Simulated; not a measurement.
# BeK4As2, r2SCAN: a self-consistent calculation at fixed positions

Program: an electronic-structure code (development build), plane waves with its own PAW datasets. The cell is strained, with displaced atoms. It was generated, and needn't be a real material.

## Input

Lengths are in Å, energies in eV and positions fractional. Keys for the starting density, mixing and convergence are left out.

```yaml
crystal:
  lattice:
    - [2.881801, 5.087179, 0.076972]
    - [-2.724171, 4.996172, -0.008521]
    - [0.076885, -3.301284, 8.522945]
  atoms:
    - { symbol: Be, position: [0.985451, 0.009833, 0.980996] }
    - { symbol: K, position: [0.393812, 0.370044, 0.092265] }
    - { symbol: K, position: [0.575009, 0.660312, 0.878772] }
    - { symbol: As, position: [0.041336, 0.088903, 0.227569] }
    - { symbol: As, position: [0.950095, 0.925777, 0.756427] }
    - { symbol: K, position: [0.192698, 0.155201, 0.599395] }
    - { symbol: K, position: [0.830022, 0.781604, 0.406583] }
kpoints:
  mp_grid: { grid: [4, 4, 2], shift: [0.5, 0.5, 0.5] }
magnetization:
  spin_polarized: false
scf:
  occupations: { method: fermi_dirac }
  lower_state_search: "off"
hamiltonian:
  pseudopotentials: { kind: paw }
  xc: r2scan
basis:
  ecutwfc: 500
```

## Result

- Free energy: -15995.6959 eV per cell, -2285.0994 eV per atom (its zero depends on the PAW datasets)
- Energy extrapolated to zero smearing: -15995.6958 eV per cell
- Valence electrons: 68
- k-points at the start of the run: 16
- Spin: not polarised

Electrons near each atom are the smooth valence density's integral over a sphere (radii in Å: Be 1.31, K 1.40, As 1.40). The spheres may overlap, only waves up to 11 Å⁻¹ are summed, and the values aren't ionic charges.

| Atom | Electrons |
|---|---|
| Be 1 | 2.27 |
| K 2 | 7.84 |
| K 3 | 7.85 |
| As 4 | 14.09 |
| As 5 | 14.25 |
| K 6 | 7.85 |
| K 7 | 7.85 |

Long-wave Fourier components of the smooth valence density, as its integral over the cell times exp(-iG·r), in electrons:

| h k l | d, Å | Re | Im |
|---|---|---|---|
| 0 0 1 | 8.542 | 3.67 | 1.68 |
| 1 1 -1 | 4.933 | 15.8 | -0.62 |
| 1 0 0 | 4.903 | 20.4 | -0.73 |
| 0 1 0 | 4.732 | 20.5 | 0.72 |
| 1 1 0 | 4.711 | 11.2 | -1.42 |
| 1 0 -1 | 4.578 | -5.29 | 0.28 |
| 0 1 -1 | 4.551 | 4.59 | -4.03 |
| 0 0 2 | 4.271 | -16.0 | -1.84 |
| 1 0 1 | 3.988 | -13.7 | -2.64 |
| 1 1 -2 | 3.936 | -18.3 | 4.37 |
| 0 1 1 | 3.822 | -18.0 | 0.57 |
| 1 1 1 | 3.617 | 5.33 | 1.67 |
| 0 1 -2 | 3.551 | 1.84 | 2.97 |
| 1 0 -2 | 3.508 | -3.90 | 0.62 |

This state isn't known to be the ground state.
